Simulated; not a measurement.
# S2Ag2Cu2, a composed functional: a self-consistent calculation at fixed positions

Program: an electronic-structure code (development build), plane waves with its own PAW datasets. The cell is strained, with displaced atoms. It was generated, and needn't be a real material.

## Input

Lengths are in Å, energies in eV and positions fractional. Keys for the starting density, mixing and convergence are left out.

```yaml
crystal:
  lattice:
    - [1.990064, 3.190938, 0.003194]
    - [2.017153, -3.207452, 0.002463]
    - [-0.011133, -0.000877, -7.785745]
  atoms:
    - { symbol: S, position: [0.793032, 0.261196, 0.747469], spin: 0.0 }
    - { symbol: S, position: [0.246168, 0.787491, 0.257574], spin: 0.0 }
    - { symbol: Ag, position: [0.945337, 0.962076, 0.975689], spin: 0.0 }
    - { symbol: Ag, position: [0.000375, 0.98199, 0.493474], spin: 0.0 }
    - { symbol: Cu, position: [0.45068, 0.552757, 0.76888], spin: 1.0 }
    - { symbol: Cu, position: [0.463165, 0.394972, 0.254626], spin: 1.0 }
kpoints:
  mp_grid: { grid: [3, 3, 1], shift: [0, 0, 0] }
magnetization:
  spin_polarized: true
scf:
  occupations: { method: cold, width: 0.0277 }
hamiltonian:
  pseudopotentials: { kind: paw }
  xc:
    exchange: pbe
    correlation: pbe
    exx: { coeff: 0.188, omega: 0.138 }
basis:
  ecutwfc: 420
```

## Result

The hybrid ran on the mesh above. Its free energy and density were then corrected to a 5×5×3 mesh, by adding the change that a PBE run showed between the two meshes.

- Free energy: -30239.4385 eV per cell, -5039.9064 eV per atom (its zero depends on the PAW datasets)
- Valence electrons: 88
- k-points at the start of the run: 5
- Spin: collinear, with every site's spin moment under 0.01 μB

Electrons near each atom are the smooth valence density's integral over a sphere (radii in Å: S 1.32, Ag 1.40, Cu 1.40). The spheres may overlap, only waves up to 11 Å⁻¹ are summed, and the values aren't ionic charges.

| Atom | Electrons |
|---|---|
| S 1 | 5.78 |
| S 2 | 5.87 |
| Ag 3 | 18.16 |
| Ag 4 | 18.14 |
| Cu 5 | 19.10 |
| Cu 6 | 19.18 |

Long-wave Fourier components of the smooth valence density, as the integral over the cell of the density times exp(-iG·r), in electrons:

| h k l | d, Å | Re | Im |
|---|---|---|---|
| 0 0 1 | 7.786 | 1.09 | 1.84 |
| 0 0 2 | 3.893 | -10.4 | 10.6 |
| 0 1 0 | 3.409 | 0.84 | 0.27 |
| 1 0 0 | 3.383 | -2.05 | -3.75 |
| 1 -1 0 | 3.199 | 46.3 | 2.46 |
| 0 1 -1 | 3.125 | 6.99 | 4.02 |
| 0 1 1 | 3.120 | -10.5 | 0.62 |
| 1 0 -1 | 3.106 | 2.89 | 1.64 |
| 1 0 1 | 3.100 | -7.21 | 6.38 |
| 1 -1 -1 | 2.959 | 17.0 | 4.26 |
| 1 -1 1 | 2.959 | -15.0 | 3.73 |
| 0 0 3 | 2.595 | -4.29 | 4.39 |
| 0 1 -2 | 2.567 | 45.9 | 7.20 |
| 0 1 2 | 2.562 | 42.4 | 8.38 |

This state isn't known to be the ground state.
